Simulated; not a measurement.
# O7Zn4Sr4, r2SCAN: a self-consistent calculation at fixed positions

Program: an electronic-structure code (development build), plane waves with its own PAW datasets. The cell is a crystal's, with a point defect. It was generated, and needn't be a real material.

## Input

Lengths are in Å, energies in eV and positions fractional. Keys for the starting density, mixing and convergence are left out.

```yaml
crystal:
  lattice:
    - [3.461069, 0.127971, -0.100541]
    - [0.22309, 5.781031, 0.046458]
    - [-0.341238, 0.09045, 11.029731]
  atoms:
    - { symbol: O, position: [0.257528, 0.242513, 0.466441] }
    - { symbol: O, position: [0.801711, 0.718349, 0.543687] }
    - { symbol: O, position: [0.259798, 0.736705, 0.030948] }
    - { symbol: Zn, position: [0.188032, 0.824975, 0.622813] }
    - { symbol: Zn, position: [0.804183, 0.693784, 0.129042] }
    - { symbol: Zn, position: [0.749625, 0.216239, 0.397627] }
    - { symbol: Zn, position: [0.232497, 0.334888, 0.889273] }
    - { symbol: O, position: [0.241011, 0.076202, 0.755641] }
    - { symbol: O, position: [0.791359, 0.463072, 0.244705] }
    - { symbol: O, position: [0.688843, 0.938056, 0.268604] }
    - { symbol: O, position: [0.25771, 0.572104, 0.761708] }
    - { symbol: Sr, position: [0.283134, 0.193259, 0.103956] }
    - { symbol: Sr, position: [0.766167, 0.297076, 0.62851] }
    - { symbol: Sr, position: [0.748335, 0.823351, 0.859343] }
    - { symbol: Sr, position: [0.253682, 0.665751, 0.362222] }
kpoints:
  mp_grid: { grid: [5, 3, 2], shift: [0.0, 0.5, 0.5] }
magnetization:
  spin_polarized: false
scf:
  occupations: { method: fermi_dirac }
  lower_state_search: "off"
hamiltonian:
  pseudopotentials: { kind: paw }
  xc: r2scan
basis:
  ecutwfc: 500
```

## Result

- Free energy: -31513.2895 eV per cell, -2100.8860 eV per atom (its zero depends on the PAW datasets)
- Energy extrapolated to zero smearing: -31513.2884 eV per cell
- Valence electrons: 130
- k-points at the start of the run: 15
- Spin: not polarised

Electrons near each atom are the smooth valence density's integral over a sphere (radii in Å: O 0.95, Zn 1.40, Sr 1.40). The spheres may overlap, only waves up to 11 Å⁻¹ are summed, and the values aren't ionic charges.

| Atom | Electrons |
|---|---|
| O 1 | 5.73 |
| O 2 | 5.72 |
| O 3 | 5.64 |
| Zn 4 | 12.00 |
| Zn 5 | 11.84 |
| Zn 6 | 11.73 |
| Zn 7 | 11.48 |
| O 8 | 5.71 |
| O 9 | 5.73 |
| O 10 | 5.64 |
| O 11 | 5.71 |
| Sr 12 | 8.12 |
| Sr 13 | 8.19 |
| Sr 14 | 8.17 |
| Sr 15 | 8.18 |

Long-wave Fourier components of the smooth valence density, as the integral over the cell of the density times exp(-iG·r), in electrons:

| h k l | d, Å | Re | Im |
|---|---|---|---|
| 0 0 1 | 11.014 | -5.36 | 0.62 |
| 0 1 0 | 5.768 | -3.79 | 5.15 |
| 0 0 2 | 5.507 | -3.74 | -0.90 |
| 0 1 1 | 5.151 | -3.96 | 9.40 |
| 0 1 -1 | 5.069 | -4.74 | 2.76 |
| 0 1 2 | 4.023 | 18.3 | -6.41 |
| 0 1 -2 | 3.945 | -18.7 | -1.15 |
| 0 0 3 | 3.671 | -3.69 | -3.50 |
| 1 0 0 | 3.449 | 7.16 | -5.43 |
| 1 0 -1 | 3.350 | -25.6 | -11.6 |
| 1 0 1 | 3.235 | 21.3 | -5.37 |
| 0 1 3 | 3.125 | -2.47 | 0.66 |
| 0 1 -3 | 3.070 | 11.1 | 4.52 |
| 1 1 0 | 3.065 | -7.61 | 5.47 |

This state isn't known to be the ground state.
